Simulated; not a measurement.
# Ge2Ni2Ce, PBE: a self-consistent calculation at fixed positions

Program: an electronic-structure code (development build), plane waves with its own PAW datasets. The cell is a known structure type with other elements put in, then strained and with its atoms displaced. It was generated, and needn't be a real material.

## Input

Lengths are in Å, energies in eV and positions fractional. Keys for the starting density, mixing and convergence are left out.

```yaml
crystal:
  lattice:
    - [0.02461, 4.075052, -0.027976]
    - [4.074189, 0.02461, 0.008593]
    - [2.039198, 2.083042, -4.75726]
  atoms:
    - { symbol: Ge, position: [0.381095, 0.354249, 0.262107] }
    - { symbol: Ge, position: [0.633651, 0.625111, 0.746084] }
    - { symbol: Ni, position: [0.745012, 0.266073, 0.491178] }
    - { symbol: Ni, position: [0.243359, 0.752939, 0.499603] }
    - { symbol: Ce, position: [0.999106, 0.016136, 0.989866] }
kpoints:
  mp_grid: { grid: [5, 5, 4], shift: [0.0, 0.0, 0.0] }
magnetization:
  spin_polarized: false
scf:
  occupations: { method: fermi_dirac }
  lower_state_search: "off"
hamiltonian:
  pseudopotentials: { kind: paw }
  xc: pbe
basis:
  ecutwfc: 420
```

## Result

- Free energy: -26848.1649 eV per cell, -5369.6330 eV per atom (its zero depends on the PAW datasets)
- Energy extrapolated to zero smearing: -26848.0617 eV per cell
- Valence electrons: 76
- k-points at the start of the run: 51
- Spin: not polarised

Electrons near each atom are the smooth valence density's integral over a sphere (radii in Å: Ge 1.40, Ni 1.38, Ce 1.40). The spheres may overlap, only waves up to 11 Å⁻¹ are summed, and the values aren't ionic charges.

| Atom | Electrons |
|---|---|
| Ge 1 | 13.44 |
| Ge 2 | 13.36 |
| Ni 3 | 17.89 |
| Ni 4 | 17.90 |
| Ce 5 | 9.43 |

Long-wave Fourier components of the smooth valence density, as its integral over the cell times exp(-iG·r), in electrons:

| h k l | d, Å | Re | Im |
|---|---|---|---|
| 0 0 1 | 4.747 | -25.2 | -0.39 |
| 1 0 1 | 3.763 | -7.73 | 1.55 |
| 0 1 0 | 3.750 | -9.25 | -1.50 |
| 0 1 1 | 3.738 | -8.84 | -0.87 |
| 1 0 0 | 3.726 | -8.77 | 0.75 |
| 1 1 1 | 2.898 | -3.64 | -0.43 |
| 1 -1 0 | 2.864 | -3.75 | -4.24 |
| 1 0 2 | 2.516 | 15.2 | -1.00 |
| 0 1 -1 | 2.505 | 18.2 | 0.57 |
| 0 1 2 | 2.494 | 16.0 | 0.25 |
| 1 0 -1 | 2.483 | 15.1 | -0.45 |
| 1 1 2 | 2.481 | 27.1 | 0.97 |
| 1 1 0 | 2.466 | 26.1 | -0.87 |
| 1 -1 1 | 2.466 | 25.3 | 3.82 |

This state isn't known to be the ground state.
